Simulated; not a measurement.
# Er8Pt4, PBE: a self-consistent calculation at fixed positions

Program: an electronic-structure code (development build), plane waves with its own PAW datasets. The cell matches entry 1524412 of the Crystallography Open Database, at 0.986 times its volume per atom.

## Input

Lengths are in Å, energies in eV and positions fractional. Keys for the starting density, mixing and convergence are left out.

```yaml
crystal:
  lattice:
    - [7.004839, 0.0, 0.0]
    - [0.0, 4.683497, 0.0]
    - [0.0, 0.0, 8.628385]
  atoms:
    - { symbol: Er, position: [0.988, 0.25, 0.671] }
    - { symbol: Er, position: [0.512, 0.75, 0.171] }
    - { symbol: Er, position: [0.488, 0.25, 0.829] }
    - { symbol: Er, position: [0.012, 0.75, 0.329] }
    - { symbol: Pt, position: [0.248, 0.25, 0.094] }
    - { symbol: Pt, position: [0.252, 0.75, 0.594] }
    - { symbol: Pt, position: [0.748, 0.25, 0.406] }
    - { symbol: Pt, position: [0.752, 0.75, 0.906] }
    - { symbol: Er, position: [0.86, 0.25, 0.08] }
    - { symbol: Er, position: [0.64, 0.75, 0.58] }
    - { symbol: Er, position: [0.36, 0.25, 0.42] }
    - { symbol: Er, position: [0.14, 0.75, 0.92] }
kpoints:
  mp_grid: { grid: [3, 4, 2], shift: [0.0, 0.5, 0.0] }
magnetization:
  spin_polarized: false
scf:
  occupations: { method: fermi_dirac }
  lower_state_search: "off"
hamiltonian:
  pseudopotentials: { kind: paw }
  xc: pbe
basis:
  ecutwfc: 420
```

## Result

- Free energy: -146791.2592 eV per cell, -12232.6049 eV per atom (its zero depends on the PAW datasets)
- Energy extrapolated to zero smearing: -146789.1191 eV per cell
- Valence electrons: 248
- k-points at the start of the run: 8
- Spin: not polarised

Electrons near each atom are the smooth valence density's integral over a sphere (radii in Å: Er 1.40, Pt 1.40). The spheres may overlap, only waves up to 11 Å⁻¹ are summed, and the values aren't ionic charges.

| Atom | Electrons |
|---|---|
| Er 1 | 20.05 |
| Er 2 | 20.05 |
| Er 3 | 20.05 |
| Er 4 | 20.05 |
| Pt 5 | 17.08 |
| Pt 6 | 17.08 |
| Pt 7 | 17.08 |
| Pt 8 | 17.08 |
| Er 9 | 20.19 |
| Er 10 | 20.19 |
| Er 11 | 20.19 |
| Er 12 | 20.19 |

Long-wave Fourier components of the smooth valence density, as its integral over the cell times exp(-iG·r), in electrons:

| h k l | d, Å | Re | Im |
|---|---|---|---|
| 1 0 1 | 5.438 | 7.03 | 0.00 |
| 1 0 -1 | 5.438 | 7.03 | 0.00 |
| 0 0 2 | 4.314 | 20.7 | 0.00 |
| 0 1 1 | 4.116 | -3.25 | 0.00 |
| 0 1 -1 | 4.116 | 3.25 | 0.00 |
| 1 0 2 | 3.673 | -0.77 | 0.00 |
| 1 0 -2 | 3.673 | 0.77 | 0.00 |
| 1 1 1 | 3.549 | -0.52 | 0.00 |
| 1 1 -1 | 3.549 | -0.52 | 0.00 |
| 1 -1 1 | 3.549 | 0.52 | 0.00 |
| 1 -1 -1 | 3.549 | 0.52 | 0.00 |
| 2 0 0 | 3.502 | 1.55 | 0.00 |
| 2 0 1 | 3.245 | 20.2 | 0.00 |
| 2 0 -1 | 3.245 | -20.2 | 0.00 |

This state isn't known to be the ground state.
